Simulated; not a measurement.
# RbRuF3, PBE +U with spin-orbit coupling: a self-consistent calculation at fixed positions

Program: an electronic-structure code (development build), plane waves with its own PAW datasets. The cell is a known structure type with other elements put in, then strained and with its atoms displaced. It was generated, and needn't be a real material.

## Input

Lengths are in Å, energies in eV and positions fractional. Keys for the starting density, mixing and convergence are left out.

```yaml
crystal:
  lattice:
    - [4.2304, -0.012582, 0.008573]
    - [-0.012582, 4.241843, 0.001341]
    - [0.008573, 0.001341, 4.249924]
  atoms:
    - { symbol: Rb, position: [0.013441, 0.00036, 0.026062] }
    - { symbol: Ru, position: [0.503918, 0.493648, 0.46982], spin: 2, spin_axis: [0.00202, 0.00032, 1.0] }
    - { symbol: F, position: [0.029311, 0.518797, 0.487496] }
    - { symbol: F, position: [0.529884, 0.982543, 0.491281] }
    - { symbol: F, position: [0.529273, 0.467995, 0.047833] }
kpoints:
  mp_grid: { grid: [4, 4, 4], shift: [0.5, 0.5, 0.5] }
magnetization:
  noncollinear: true
  spin_orbit: true
scf:
  occupations: { method: fermi_dirac }
hamiltonian:
  pseudopotentials: { kind: paw_fr }
  xc: pbe
  hubbard:
    projectors: all-electron-ortho-atomic
    sites: [{ species: Ru, l: d, u_eff: 1.28 }]
basis:
  ecutwfc: 420
```

## Result

- Free energy: -11571.9143 eV per cell, -2314.3829 eV per atom (its zero depends on the PAW datasets)
- Energy extrapolated to zero smearing: -11571.9122 eV per cell
- Valence electrons: 46
- k-points at the start of the run: 64
- Spin: spinor wavefunctions, with every site's spin moment under 0.01 μB

Electrons near each atom are the smooth valence density's integral over a sphere (radii in Å: Rb 1.40, Ru 1.40, F 0.96). The spheres may overlap, only waves up to 11 Å⁻¹ are summed, and the values aren't ionic charges.

| Atom | Electrons |
|---|---|
| Rb 1 | 7.47 |
| Ru 2 | 15.40 |
| F 3 | 6.73 |
| F 4 | 6.72 |
| F 5 | 6.82 |

Eigenvalues of the Hubbard occupation matrices (spin and orbital together):

- Ru 2 4d: 0.20 0.20 0.22 0.22 0.99 0.99 0.99 0.99 0.99 0.99

Long-wave Fourier components of the smooth valence density, as its integral over the cell times exp(-iG·r), in electrons:

| h k l | d, Å | Re | Im |
|---|---|---|---|
| 0 0 1 | 4.250 | -12.6 | -5.91 |
| 0 1 0 | 4.242 | -12.3 | -0.33 |
| 1 0 0 | 4.230 | -12.4 | 0.97 |
| 1 -1 0 | 3.004 | 8.15 | -1.06 |
| 1 0 1 | 3.004 | 8.66 | 2.98 |
| 0 1 1 | 3.003 | 8.13 | 0.93 |
| 0 1 -1 | 3.001 | 8.71 | -4.79 |
| 1 0 -1 | 2.992 | 8.14 | -2.24 |
| 1 1 0 | 2.986 | 8.50 | 1.95 |
| 1 -1 1 | 2.456 | 8.38 | -5.92 |
| 1 -1 -1 | 2.450 | 9.42 | -0.52 |
| 1 1 1 | 2.447 | 9.34 | -4.92 |
| 1 1 -1 | 2.440 | 9.03 | 0.68 |
| 0 0 2 | 2.125 | 19.9 | 0.33 |

This state isn't known to be the ground state.
